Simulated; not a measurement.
# Ge4LiFe6, r2SCAN: a self-consistent calculation at fixed positions

Program: an electronic-structure code (development build), plane waves with its own PAW datasets. The cell is a slab in vacuum. It was generated, and needn't be a real material.

## Input

Lengths are in Å, energies in eV and positions fractional. Keys for the starting density, mixing and convergence are left out.

```yaml
crystal:
  lattice:
    - [7.080863, 0.0, 0.0]
    - [0.320827, 5.086204, 0.0]
    - [0.0, 0.0, 19.88047233]
  atoms:
    - { symbol: Ge, position: [0.995974, 0.267072, 0.43855265] }
    - { symbol: Ge, position: [0.786476, 0.279335, 0.57244477] }
    - { symbol: Li, position: [0.906479, 0.751288, 0.48825789] }
    - { symbol: Fe, position: [0.28439, 0.447678, 0.42755523] }
    - { symbol: Fe, position: [0.146636, 0.201132, 0.54231526] }
    - { symbol: Fe, position: [0.302942, 0.98296, 0.44283473] }
    - { symbol: Fe, position: [0.570749, 0.057716, 0.56634924] }
    - { symbol: Fe, position: [0.499613, 0.485939, 0.55565041] }
    - { symbol: Fe, position: [0.636124, 0.264837, 0.4508371] }
    - { symbol: Ge, position: [0.234949, 0.702992, 0.53680558] }
    - { symbol: Ge, position: [0.568706, 0.688724, 0.43051986] }
kpoints:
  mp_grid: { grid: [3, 4, 1], shift: [0.5, 0.5, 0.0] }
magnetization:
  spin_polarized: false
scf:
  occupations: { method: gaussian, width: 0.2291 }
  lower_state_search: "off"
hamiltonian:
  pseudopotentials: { kind: paw }
  xc: r2scan
efield:
  axis: 3
  dipole_correction: true
basis:
  ecutwfc: 500
```

## Result

- Free energy: -44316.1389 eV per cell, -4028.7399 eV per atom (its zero depends on the PAW datasets)
- Energy extrapolated to zero smearing: -44315.8479 eV per cell
- Valence electrons: 155
- k-points at the start of the run: 6
- Spin: not polarised

Electrons near each atom are the smooth valence density's integral over a sphere (radii in Å: Ge 1.40, Li 1.40, Fe 1.40). The spheres may overlap, only waves up to 11 Å⁻¹ are summed, and the values aren't ionic charges.

| Atom | Electrons |
|---|---|
| Ge 1 | 13.08 |
| Ge 2 | 13.52 |
| Li 3 | 2.65 |
| Fe 4 | 15.68 |
| Fe 5 | 15.52 |
| Fe 6 | 15.70 |
| Fe 7 | 15.94 |
| Fe 8 | 15.99 |
| Fe 9 | 15.67 |
| Ge 10 | 13.24 |
| Ge 11 | 13.12 |

Long-wave Fourier components of the smooth valence density, as its integral over the cell times exp(-iG·r), in electrons:

| h k l | d, Å | Re | Im |
|---|---|---|---|
| 0 0 1 | 19.881 | -143 | -3.38 |
| 0 0 2 | 9.940 | 110 | 5.57 |
| 1 0 0 | 7.067 | -29.7 | -16.0 |
| 1 0 1 | 6.659 | 19.5 | 15.1 |
| 1 0 -1 | 6.659 | 34.3 | 16.3 |
| 0 0 3 | 6.627 | -64.7 | -5.81 |
| 1 0 2 | 5.760 | -6.82 | -13.5 |
| 1 0 -2 | 5.760 | -31.2 | -15.6 |
| 0 1 0 | 5.086 | -8.82 | -35.4 |
| 0 0 4 | 4.970 | 15.8 | 3.97 |
| 0 1 1 | 4.928 | 10.9 | 36.0 |
| 0 1 -1 | 4.928 | 4.67 | 29.0 |
| 1 0 3 | 4.834 | -4.61 | 11.4 |
| 1 0 -3 | 4.834 | 20.7 | 13.9 |

This state isn't known to be the ground state.
